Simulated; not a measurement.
# O4Zr2, r2SCAN: a self-consistent calculation at fixed positions

Program: an electronic-structure code (development build), plane waves with its own PAW datasets. The cell is strained, with displaced atoms. It was generated, and needn't be a real material.

## Input

Lengths are in Å, energies in eV and positions fractional. Keys for the starting density, mixing and convergence are left out.

```yaml
crystal:
  lattice:
    - [3.51633179, 0.00103953, -0.01777469]
    - [0.00103953, 3.526246, 0.02739293]
    - [-0.02564442, 0.03952112, 5.14025904]
  atoms:
    - { symbol: O, position: [0.9991466, 0.48603171, 0.03661365] }
    - { symbol: O, position: [9.141e-05, 0.49487097, 0.5515048] }
    - { symbol: O, position: [0.49176061, 0.00690384, 0.42999423] }
    - { symbol: O, position: [0.48147154, 0.0211904, 0.96092457] }
    - { symbol: Zr, position: [0.96545803, 0.00327353, 0.99231998] }
    - { symbol: Zr, position: [0.48855871, 0.5008087, 0.49689376] }
kpoints:
  mp_grid: { grid: [5, 5, 4], shift: [0.5, 0.5, 0.5] }
magnetization:
  spin_polarized: false
scf:
  occupations: { method: fermi_dirac }
  lower_state_search: "off"
hamiltonian:
  pseudopotentials: { kind: paw }
  xc: r2scan
basis:
  ecutwfc: 500
```

## Result

- Free energy: -10663.9686 eV per cell, -1777.3281 eV per atom (its zero depends on the PAW datasets)
- Energy extrapolated to zero smearing: -10663.9686 eV per cell
- Valence electrons: 48
- k-points at the start of the run: 50
- Spin: not polarised

Electrons near each atom are the smooth valence density's integral over a sphere (radii in Å: O 0.95, Zr 1.40). The spheres may overlap, only waves up to 11 Å⁻¹ are summed, and the values aren't ionic charges.

| Atom | Electrons |
|---|---|
| O 1 | 6.13 |
| O 2 | 6.11 |
| O 3 | 6.09 |
| O 4 | 6.16 |
| Zr 5 | 12.48 |
| Zr 6 | 12.23 |

Long-wave Fourier components of the smooth valence density, as its integral over the cell times exp(-iG·r), in electrons:

| h k l | d, Å | Re | Im |
|---|---|---|---|
| 0 0 1 | 5.140 | 0.54 | -0.26 |
| 0 1 0 | 3.526 | -0.02 | -1.60 |
| 1 0 0 | 3.516 | -0.09 | 0.18 |
| 0 1 1 | 2.929 | 11.8 | -1.63 |
| 1 0 -1 | 2.916 | 11.2 | -0.21 |
| 1 0 1 | 2.889 | 11.1 | 2.97 |
| 0 1 -1 | 2.887 | 11.5 | 0.04 |
| 0 0 2 | 2.570 | 23.5 | 1.51 |
| 1 1 0 | 2.491 | -6.81 | 0.76 |
| 1 -1 0 | 2.489 | -6.72 | 0.55 |
| 1 -1 -1 | 2.256 | -0.39 | -0.19 |
| 1 1 1 | 2.245 | -0.50 | 0.82 |
| 1 1 -1 | 2.238 | -0.28 | -0.04 |
| 1 -1 1 | 2.224 | -0.27 | 0.70 |

This state isn't known to be the ground state.
